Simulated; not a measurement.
# InSiTe3, r2SCAN: a self-consistent calculation at fixed positions

Program: an electronic-structure code (development build), plane waves with its own PAW datasets. The cell is strained, with displaced atoms. It was generated, and needn't be a real material.

## Input

Lengths are in Å, energies in eV and positions fractional. Keys for the starting density, mixing and convergence are left out.

```yaml
crystal:
  lattice:
    - [3.541108, 6.131932, 0.001989]
    - [-3.479786, 6.096527, 0.025674]
    - [-0.023883, 0.016105, 7.127157]
  atoms:
    - { symbol: In, position: [0.292711, 0.342682, 0.536046] }
    - { symbol: Si, position: [0.979082, 0.994856, 0.358449] }
    - { symbol: Te, position: [0.018048, 0.636421, 0.229504] }
    - { symbol: Te, position: [0.381746, 0.941518, 0.235502] }
    - { symbol: Te, position: [0.647376, 0.355803, 0.212259] }
kpoints:
  mp_grid: { grid: [3, 3, 3], shift: [0.5, 0.0, 0.5] }
magnetization:
  spin_polarized: false
scf:
  occupations: { method: gaussian, width: 0.1357 }
  lower_state_search: "off"
hamiltonian:
  pseudopotentials: { kind: paw }
  xc: r2scan
basis:
  ecutwfc: 500
```

## Result

- Free energy: -27232.8751 eV per cell, -5446.5750 eV per atom (its zero depends on the PAW datasets)
- Energy extrapolated to zero smearing: -27232.8417 eV per cell
- Valence electrons: 65
- k-points at the start of the run: 14
- Spin: not polarised

Electrons near each atom are the smooth valence density's integral over a sphere (radii in Å: In 1.40, Si 1.40, Te 1.40). The spheres may overlap, only waves up to 11 Å⁻¹ are summed, and the values aren't ionic charges.

| Atom | Electrons |
|---|---|
| In 1 | 11.26 |
| Si 2 | 2.93 |
| Te 3 | 14.03 |
| Te 4 | 13.91 |
| Te 5 | 13.95 |

Long-wave Fourier components of the smooth valence density, as the integral over the cell of the density times exp(-iG·r), in electrons:

| h k l | d, Å | Re | Im |
|---|---|---|---|
| 0 0 1 | 7.127 | -6.60 | -42.2 |
| 1 0 0 | 6.115 | -4.92 | -10.2 |
| 1 1 0 | 6.114 | -4.63 | 7.47 |
| 0 1 0 | 6.062 | -7.85 | -4.61 |
| 1 1 1 | 4.651 | 4.05 | -10.1 |
| 1 0 -1 | 4.649 | -1.97 | 8.78 |
| 0 1 1 | 4.636 | 8.44 | 8.35 |
| 1 0 1 | 4.633 | 2.58 | 12.3 |
| 1 1 -1 | 4.630 | 9.15 | -4.43 |
| 0 1 -1 | 4.599 | -3.96 | 6.26 |
| 0 0 2 | 3.563 | -22.9 | -11.7 |
| 2 1 0 | 3.541 | -5.04 | 32.5 |
| 1 -1 0 | 3.510 | -10.8 | -18.6 |
| 1 2 0 | 3.510 | -0.50 | -27.6 |

This state isn't known to be the ground state.
